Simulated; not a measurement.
# V2Cl2O2H2, r2SCAN: a self-consistent calculation at fixed positions

Program: an electronic-structure code (development build), plane waves with its own PAW datasets. The cell is a known structure type with other elements put in, at an estimated volume. It was generated, and needn't be a real material.

## Input

Lengths are in Å, energies in eV and positions fractional. Keys for the starting density, mixing and convergence are left out.

```yaml
crystal:
  lattice:
    - [1.747567, 3.026873, 0.0]
    - [-1.747567, 3.026873, 0.0]
    - [0.0, 0.0, 9.807387]
  atoms:
    - { symbol: V, position: [0.3333, 0.3334, 0.0], spin: 2.0 }
    - { symbol: V, position: [0.6666, 0.6667, 0.5], spin: 2.0 }
    - { symbol: Cl, position: [0.3333, 0.3334, 0.337] }
    - { symbol: Cl, position: [0.6666, 0.6667, 0.837] }
    - { symbol: O, position: [0.0, 0.0, 0.1] }
    - { symbol: O, position: [0.0, 0.0, 0.6] }
    - { symbol: H, position: [0.0, 0.0, 0.0] }
    - { symbol: H, position: [0.0, 0.0, 0.5] }
kpoints:
  mp_grid: { grid: [6, 6, 2], shift: [0.0, 0.0, 0.5] }
magnetization:
  spin_polarized: true
scf:
  occupations: { method: methfessel_paxton, width: 0.0221 }
hamiltonian:
  pseudopotentials: { kind: paw }
  xc: r2scan
basis:
  ecutwfc: 500
```

## Result

- Free energy: -9174.3486 eV per cell, -1146.7936 eV per atom (its zero depends on the PAW datasets)
- Energy extrapolated to zero smearing: -9174.3486 eV per cell
- Valence electrons: 54
- k-points at the start of the run: 21
- Spin: collinear
- Total spin moment of the cell: about 6.0 μB

Electrons near each atom are the smooth valence density's integral over a sphere (radii in Å: V 1.40, Cl 1.28, O 0.95, H 0.66). The spheres may overlap, only waves up to 11 Å⁻¹ are summed, and the values aren't ionic charges. The spin moments are the program's own, from other spheres that don't overlap.

| Atom | Electrons | Spin moment, μB |
|---|---|---|
| V 1 | 11.97 | 2.17 |
| V 2 | 11.97 | 2.17 |
| Cl 3 | 6.27 | 0.01 |
| Cl 4 | 6.27 | 0.01 |
| O 5 | 5.82 | 0.02 |
| O 6 | 5.82 | 0.02 |
| H 7 | 1.10 | 0.00 |
| H 8 | 1.10 | 0.00 |

Long-wave Fourier components of the smooth valence density, as its integral over the cell times exp(-iG·r), in electrons:

| h k l | d, Å | Re | Im |
|---|---|---|---|
| 0 0 2 | 4.904 | 21.1 | -0.76 |
| 0 1 0 | 3.027 | -1.84 | 0.00 |
| 1 0 0 | 3.027 | -1.84 | 0.00 |
| 1 1 0 | 3.027 | -1.83 | 0.00 |
| 0 1 1 | 2.892 | -4.86 | -11.1 |
| 0 1 -1 | 2.892 | 4.85 | -11.1 |
| 1 0 1 | 2.892 | -4.85 | -11.1 |
| 1 0 -1 | 2.892 | 4.86 | -11.1 |
| 1 1 1 | 2.892 | 4.85 | 11.1 |
| 1 1 -1 | 2.892 | -4.85 | 11.1 |
| 0 1 2 | 2.576 | -2.81 | -10.1 |
| 0 1 -2 | 2.576 | -2.81 | 10.1 |
| 1 0 2 | 2.576 | -2.81 | -10.1 |
| 1 0 -2 | 2.576 | -2.81 | 10.1 |

This state isn't known to be the ground state.
